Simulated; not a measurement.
# Cu2P2Na4, r2SCAN +U: a self-consistent calculation at fixed positions

Program: an electronic-structure code (development build), plane waves with its own PAW datasets. The cell is a slab in vacuum. It was generated, and needn't be a real material.

## Input

Lengths are in Å, energies in eV and positions fractional. Keys for the starting density, mixing and convergence are left out.

```yaml
crystal:
  lattice:
    - [5.492364, 0.0, 0.0]
    - [1.112405, 5.567281, 0.0]
    - [0.0, 0.0, 15.212643]
  atoms:
    - { symbol: Cu, position: [0.471323, 0.446582, 0.062296], spin: 1.0 }
    - { symbol: Cu, position: [0.404532, 0.521612, 0.208711], spin: 1.0 }
    - { symbol: P, position: [0.191315, 0.801269, 0.316859], spin: 0.0 }
    - { symbol: P, position: [0.756858, 0.334927, 0.137106], spin: 0.0 }
    - { symbol: Na, position: [0.660165, 0.986362, 0.321238], spin: 0.0 }
    - { symbol: Na, position: [0.29085, 0.045881, 0.153431], spin: 0.0 }
    - { symbol: Na, position: [0.012784, 0.69187, 0.125494], spin: 0.0 }
    - { symbol: Na, position: [0.027665, 0.382611, 0.316635], spin: 0.0 }
kpoints:
  mp_grid: { grid: [4, 3, 1], shift: [0.0, 0.5, 0.0] }
magnetization:
  spin_polarized: true
scf:
  occupations: { method: fermi_dirac }
hamiltonian:
  pseudopotentials: { kind: paw }
  xc: r2scan
  hubbard: { projectors: atomic, sites: [{ species: Cu, l: d, u_eff: 3.46 }] }
basis:
  ecutwfc: 500
```

## Result

- Free energy: -20733.7989 eV per cell, -2591.7249 eV per atom (its zero depends on the PAW datasets)
- Energy extrapolated to zero smearing: -20733.7897 eV per cell
- Valence electrons: 84
- k-points at the start of the run: 7
- Spin: collinear, with every site's spin moment under 0.01 μB

Electrons near each atom are the smooth valence density's integral over a sphere (radii in Å: Cu 1.40, P 1.39, Na 1.40). The spheres may overlap, only waves up to 11 Å⁻¹ are summed, and the values aren't ionic charges.

| Atom | Electrons |
|---|---|
| Cu 1 | 18.78 |
| Cu 2 | 18.67 |
| P 3 | 4.29 |
| P 4 | 4.87 |
| Na 5 | 8.21 |
| Na 6 | 8.26 |
| Na 7 | 8.37 |
| Na 8 | 8.26 |

Long-wave Fourier components of the smooth valence density, as its integral over the cell times exp(-iG·r), in electrons:

| h k l | d, Å | Re | Im |
|---|---|---|---|
| 0 0 1 | 15.213 | 27.2 | -63.0 |
| 0 0 2 | 7.606 | -20.5 | -26.3 |
| 0 1 0 | 5.567 | -27.6 | -2.33 |
| 1 0 0 | 5.386 | -20.4 | -15.7 |
| 0 1 1 | 5.228 | -19.6 | 14.4 |
| 0 1 -1 | 5.228 | -20.1 | -19.9 |
| 1 0 1 | 5.077 | -29.6 | 3.36 |
| 1 0 -1 | 5.077 | -3.67 | -19.9 |
| 0 0 3 | 5.071 | -3.24 | -7.44 |
| 0 1 2 | 4.492 | -0.52 | 15.6 |
| 0 1 -2 | 4.492 | -0.95 | -23.4 |
| 1 0 2 | 4.396 | -14.9 | 23.0 |
| 1 0 -2 | 4.396 | 10.2 | -8.56 |
| 1 1 0 | 4.317 | 18.3 | 16.7 |

This state isn't known to be the ground state.
